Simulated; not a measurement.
# CrO2H, PBE: a self-consistent calculation at fixed positions

Program: an electronic-structure code (development build), plane waves with its own PAW datasets. The cell is strained, with displaced atoms. It was generated, and needn't be a real material.

## Input

Lengths are in Å, energies in eV and positions fractional. Keys for the starting density, mixing and convergence are left out.

```yaml
crystal:
  lattice:
    - [2.986707, 0.081982, -0.007233]
    - [-1.422355, 2.564684, 0.043111]
    - [-0.05822, -1.668466, 4.538944]
  atoms:
    - { symbol: Cr, position: [0.981887, 0.996868, 0.987448], spin: 3, spin_axis: [1.0, 0.0, 0.0] }
    - { symbol: O, position: [0.614852, 0.202946, 0.794808] }
    - { symbol: O, position: [0.414416, 0.783236, 0.234675] }
    - { symbol: H, position: [0.523474, 0.987439, 0.47179] }
kpoints:
  mp_grid: { grid: [7, 7, 4], shift: [0.0, 0.0, 0.0] }
magnetization:
  noncollinear: true
  spin_orbit: false
  spin_spiral: { q: [0.5, 0.0, 0.0] }
scf:
  occupations: { method: fermi_dirac, width: 0.0286 }
hamiltonian:
  pseudopotentials: { kind: paw }
  xc: pbe
basis:
  ecutwfc: 420
```

## Result

- Free energy: -4529.7515 eV per cell, -1132.4379 eV per atom (its zero depends on the PAW datasets)
- Energy extrapolated to zero smearing: -4529.7515 eV per cell
- Valence electrons: 27
- k-points at the start of the run: 99
- Spin: spinor wavefunctions

Electrons near each atom are the smooth valence density's integral over a sphere (radii in Å: Cr 1.40, O 0.95, H 0.66). The spheres may overlap, only waves up to 11 Å⁻¹ are summed, and the values aren't ionic charges. The spin moments are the program's own, under a smooth weight round each atom that overlaps its neighbours', so an atom can show some of a neighbour's spin and they needn't add up to the total. Each is in the spiral's frame at its atom.

| Atom | Electrons | Spin moment (x, y, z), μB |
|---|---|---|
| Cr 1 | 14.15 | 2.49, 0.00, 0.00 |
| O 2 | 5.79 | 0.11, 0.24, 0.00 |
| O 3 | 5.82 | 0.02, -0.09, 0.00 |
| H 4 | 0.82 | 0.00, 0.01, 0.00 |

Long-wave Fourier components of the smooth valence density, as the integral over the cell of the density times exp(-iG·r), in electrons:

| h k l | d, Å | Re | Im |
|---|---|---|---|
| 0 0 1 | 4.564 | 12.6 | 0.57 |
| 1 0 0 | 2.608 | 1.44 | 1.65 |
| 0 1 -1 | 2.542 | 0.75 | -1.44 |
| 1 -1 0 | 2.496 | 1.76 | 1.66 |
| 1 0 -1 | 2.464 | 11.8 | 0.17 |
| 0 1 0 | 2.457 | 10.4 | 0.27 |
| 1 -1 1 | 2.357 | 11.5 | 0.50 |
| 0 0 2 | 2.282 | 1.27 | 2.55 |
| 1 0 1 | 2.107 | 2.56 | 2.27 |
| 1 -1 -1 | 2.054 | 2.32 | 0.19 |
| 0 1 -2 | 2.042 | 3.47 | -1.88 |
| 0 1 1 | 1.915 | 11.7 | 0.26 |
| 1 0 -2 | 1.895 | 11.4 | 0.38 |
| 1 -1 2 | 1.840 | 10.4 | -0.17 |

This state isn't known to be the ground state.
